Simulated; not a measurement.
# Re2Pb2Cl2H8, r2SCAN: a self-consistent calculation at fixed positions

Program: an electronic-structure code (development build), plane waves with its own PAW datasets. The cell is a known structure type with other elements put in, at an estimated volume. It was generated, and needn't be a real material.

## Input

Lengths are in Å, energies in eV and positions fractional. Keys for the starting density, mixing and convergence are left out.

```yaml
crystal:
  lattice:
    - [5.62455444, 0.0, 0.0]
    - [0.0, 9.34676249, 0.0]
    - [0.0, 0.0, 4.42200876]
  atoms:
    - { symbol: Re, position: [0.0, 0.13176, 0.24821] }
    - { symbol: Re, position: [0.5, 0.86824, 0.74821] }
    - { symbol: Pb, position: [0.5, 0.32266, 0.7156] }
    - { symbol: Pb, position: [0.0, 0.67734, 0.2156] }
    - { symbol: Cl, position: [0.5, 0.5359, 0.1625] }
    - { symbol: Cl, position: [0.0, 0.4641, 0.6625] }
    - { symbol: H, position: [0.0, 0.9567, 0.143] }
    - { symbol: H, position: [0.5, 0.0433, 0.643] }
    - { symbol: H, position: [0.2526, 0.2225, 0.139] }
    - { symbol: H, position: [0.2474, 0.7775, 0.639] }
    - { symbol: H, position: [0.7474, 0.2225, 0.139] }
    - { symbol: H, position: [0.7526, 0.7775, 0.639] }
    - { symbol: H, position: [0.0, 0.133, 0.622] }
    - { symbol: H, position: [0.5, 0.867, 0.122] }
kpoints:
  mp_grid: { grid: [3, 2, 4], shift: [0.5, 0.0, 0.5] }
magnetization:
  spin_polarized: false
scf:
  occupations: { method: fermi_dirac }
  lower_state_search: "off"
hamiltonian:
  pseudopotentials: { kind: paw }
  xc: r2scan
basis:
  ecutwfc: 500
```

## Result

- Free energy: -47892.5310 eV per cell, -3420.8951 eV per atom (its zero depends on the PAW datasets)
- Energy extrapolated to zero smearing: -47892.4934 eV per cell
- Valence electrons: 80
- k-points at the start of the run: 8
- Spin: not polarised

Electrons near each atom are the smooth valence density's integral over a sphere (radii in Å: Re 1.40, Pb 1.40, Cl 1.28, H 0.66). The spheres may overlap, only waves up to 11 Å⁻¹ are summed, and the values aren't ionic charges.

| Atom | Electrons |
|---|---|
| Re 1 | 13.63 |
| Re 2 | 13.63 |
| Pb 3 | 11.70 |
| Pb 4 | 11.70 |
| Cl 5 | 6.19 |
| Cl 6 | 6.19 |
| H 7 | 0.69 |
| H 8 | 0.69 |
| H 9 | 0.69 |
| H 10 | 0.69 |
| H 11 | 0.69 |
| H 12 | 0.69 |
| H 13 | 0.71 |
| H 14 | 0.71 |

Long-wave Fourier components of the smooth valence density, as its integral over the cell times exp(-iG·r), in electrons:

| h k l | d, Å | Re | Im |
|---|---|---|---|
| 0 1 0 | 9.347 | -1.24 | 0.00 |
| 1 1 0 | 4.819 | 0.00 | -1.65 |
| 1 -1 0 | 4.819 | 0.00 | 1.65 |
| 0 2 0 | 4.673 | -6.94 | 0.00 |
| 0 1 1 | 3.997 | 1.54 | 3.62 |
| 0 1 -1 | 3.997 | -1.54 | 3.62 |
| 1 2 0 | 3.595 | 0.00 | -29.9 |
| 1 -2 0 | 3.595 | 0.00 | 29.9 |
| 1 0 1 | 3.476 | -0.78 | -28.2 |
| 1 0 -1 | 3.476 | -0.78 | 28.2 |
| 1 1 1 | 3.258 | 2.66 | -12.1 |
| 1 1 -1 | 3.258 | 2.66 | 12.1 |
| 1 -1 1 | 3.258 | 2.66 | -12.1 |
| 1 -1 -1 | 3.258 | 2.66 | 12.1 |

This state isn't known to be the ground state.
